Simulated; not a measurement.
# Pt4C2Sr4, a composed functional: a self-consistent calculation at fixed positions

Program: an electronic-structure code (development build), plane waves with its own PAW datasets. The cell is a known structure type with other elements put in, at an estimated volume. It was generated, and needn't be a real material.

## Input

Lengths are in Å, energies in eV and positions fractional. Keys for the starting density, mixing and convergence are left out.

```yaml
crystal:
  lattice:
    - [4.861441, 2.847886, 0.0]
    - [4.861441, -2.847886, 0.0]
    - [1.678835, 0.0, -7.811105]
  atoms:
    - { symbol: Pt, position: [0.25906, 0.99462, 0.9992] }
    - { symbol: Pt, position: [0.00538, 0.74094, 0.5008] }
    - { symbol: Pt, position: [0.74094, 0.00538, 0.0008] }
    - { symbol: Pt, position: [0.99462, 0.25906, 0.4992] }
    - { symbol: C, position: [0.1215, 0.8785, 0.75] }
    - { symbol: C, position: [0.8785, 0.1215, 0.25] }
    - { symbol: Sr, position: [0.4777, 0.2181, 0.6537] }
    - { symbol: Sr, position: [0.7819, 0.5223, 0.8463] }
    - { symbol: Sr, position: [0.5223, 0.7819, 0.3463] }
    - { symbol: Sr, position: [0.2181, 0.4777, 0.1537] }
kpoints:
  mp_grid: { grid: [2, 2, 2], shift: [0, 0, 0] }
magnetization:
  spin_polarized: false
scf:
  occupations: { method: fermi_dirac }
hamiltonian:
  pseudopotentials: { kind: paw }
  xc:
    exchange: pbe
    correlation: pbe
    exx: [{ coeff: 0.219, omega: 0.607 }, { coeff: 0.054 }]
basis:
  ecutwfc: 420
```

## Result

The hybrid ran on the mesh above. Its free energy and density were then corrected to a 4×4×3 mesh, by adding the change that a PBE run showed between the two meshes.

- Free energy: -64782.8733 eV per cell, -6478.2873 eV per atom (its zero depends on the PAW datasets)
- Valence electrons: 120
- k-points at the start of the run: 6
- Spin: not polarised

Electrons near each atom are the smooth valence density's integral over a sphere (radii in Å: Pt 1.40, C 1.06, Sr 1.40). The spheres may overlap, only waves up to 11 Å⁻¹ are summed, and the values aren't ionic charges.

| Atom | Electrons |
|---|---|
| Pt 1 | 16.97 |
| Pt 2 | 16.97 |
| Pt 3 | 16.97 |
| Pt 4 | 16.97 |
| C 5 | 3.16 |
| C 6 | 3.16 |
| Sr 7 | 8.12 |
| Sr 8 | 8.12 |
| Sr 9 | 8.12 |
| Sr 10 | 8.12 |

Long-wave Fourier components of the smooth valence density, as its integral over the cell times exp(-iG·r), in electrons:

| h k l | d, Å | Re | Im |
|---|---|---|---|
| 0 1 0 | 4.886 | 21.5 | 0.00 |
| 1 0 0 | 4.886 | 21.5 | 0.00 |
| 1 1 0 | 4.753 | -4.37 | 0.00 |
| 0 1 1 | 4.359 | 25.7 | 0.00 |
| 1 0 1 | 4.359 | -25.7 | 0.00 |
| 0 1 -1 | 3.955 | 16.1 | 0.00 |
| 1 0 -1 | 3.955 | -16.1 | 0.00 |
| 0 0 2 | 3.906 | 38.8 | 0.00 |
| 1 1 2 | 3.387 | 15.2 | 0.00 |
| 0 1 2 | 3.225 | 10.6 | 0.00 |
| 1 0 2 | 3.225 | 10.6 | 0.00 |
| 0 1 -2 | 2.902 | 28.3 | 0.00 |
| 1 0 -2 | 2.902 | 28.3 | 0.00 |
| 1 -1 0 | 2.848 | -4.97 | 0.00 |

This state isn't known to be the ground state.
